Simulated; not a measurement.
# ZrRb2Cl6, HSE06: a self-consistent calculation at fixed positions

Program: an electronic-structure code (development build), plane waves with its own PAW datasets. The cell is a known structure type with other elements put in, then strained and with its atoms displaced. It was generated, and needn't be a real material.

## Input

Lengths are in Å, energies in eV and positions fractional. Keys for the starting density, mixing and convergence are left out.

```yaml
crystal:
  lattice:
    - [0.028742, 5.275343, 5.225041]
    - [5.192879, -0.011196, 5.264978]
    - [5.232301, 5.354702, -0.050618]
  atoms:
    - { symbol: Zr, position: [0.008012, 8.1e-05, 0.996038] }
    - { symbol: Rb, position: [0.231033, 0.261072, 0.248598] }
    - { symbol: Rb, position: [0.743614, 0.751651, 0.750458] }
    - { symbol: Cl, position: [0.772936, 0.2422, 0.231059] }
    - { symbol: Cl, position: [0.224115, 0.774314, 0.237598] }
    - { symbol: Cl, position: [0.231437, 0.771295, 0.769807] }
    - { symbol: Cl, position: [0.756927, 0.253518, 0.763194] }
    - { symbol: Cl, position: [0.235508, 0.238458, 0.748085] }
    - { symbol: Cl, position: [0.782439, 0.753387, 0.237531] }
kpoints:
  mp_grid: { grid: [2, 2, 2], shift: [0, 0, 0] }
magnetization:
  spin_polarized: false
scf:
  occupations: { method: fermi_dirac }
hamiltonian:
  pseudopotentials: { kind: paw }
  xc: hse06
basis:
  ecutwfc: 420
```

## Result

The hybrid ran on the mesh above. Its free energy and density were then corrected to a 3×3×3 mesh, by adding the change that a PBE run showed between the two meshes.

- Free energy: -17225.0743 eV per cell, -1913.8971 eV per atom (its zero depends on the PAW datasets)
- Valence electrons: 72
- k-points at the start of the run: 8
- Spin: not polarised

Electrons near each atom are the smooth valence density's integral over a sphere (radii in Å: Zr 1.40, Rb 1.40, Cl 1.28). The spheres may overlap, only waves up to 11 Å⁻¹ are summed, and the values aren't ionic charges.

| Atom | Electrons |
|---|---|
| Zr 1 | 9.93 |
| Rb 2 | 7.43 |
| Rb 3 | 7.43 |
| Cl 4 | 6.26 |
| Cl 5 | 6.27 |
| Cl 6 | 6.30 |
| Cl 7 | 6.24 |
| Cl 8 | 6.27 |
| Cl 9 | 6.26 |

Long-wave Fourier components of the smooth valence density, as the integral over the cell of the density times exp(-iG·r), in electrons:

| h k l | d, Å | Re | Im |
|---|---|---|---|
| 0 0 1 | 6.141 | 12.5 | 0.23 |
| 0 1 0 | 6.080 | 11.5 | -0.15 |
| 1 1 1 | 6.064 | 13.6 | -0.32 |
| 1 0 0 | 6.020 | 14.6 | -0.40 |
| 1 0 1 | 5.320 | 7.30 | -2.30 |
| 1 1 0 | 5.270 | 7.28 | -1.60 |
| 0 1 1 | 5.198 | 7.29 | 0.99 |
| 0 1 -1 | 3.776 | 8.63 | -0.04 |
| 1 1 2 | 3.742 | 8.80 | 1.86 |
| 2 1 1 | 3.712 | 8.98 | 0.17 |
| 1 0 -1 | 3.704 | 8.86 | 1.82 |
| 1 2 1 | 3.697 | 8.73 | -0.66 |
| 1 -1 0 | 3.694 | 8.69 | -1.42 |
| 1 0 2 | 3.226 | 3.92 | -0.22 |

This state isn't known to be the ground state.
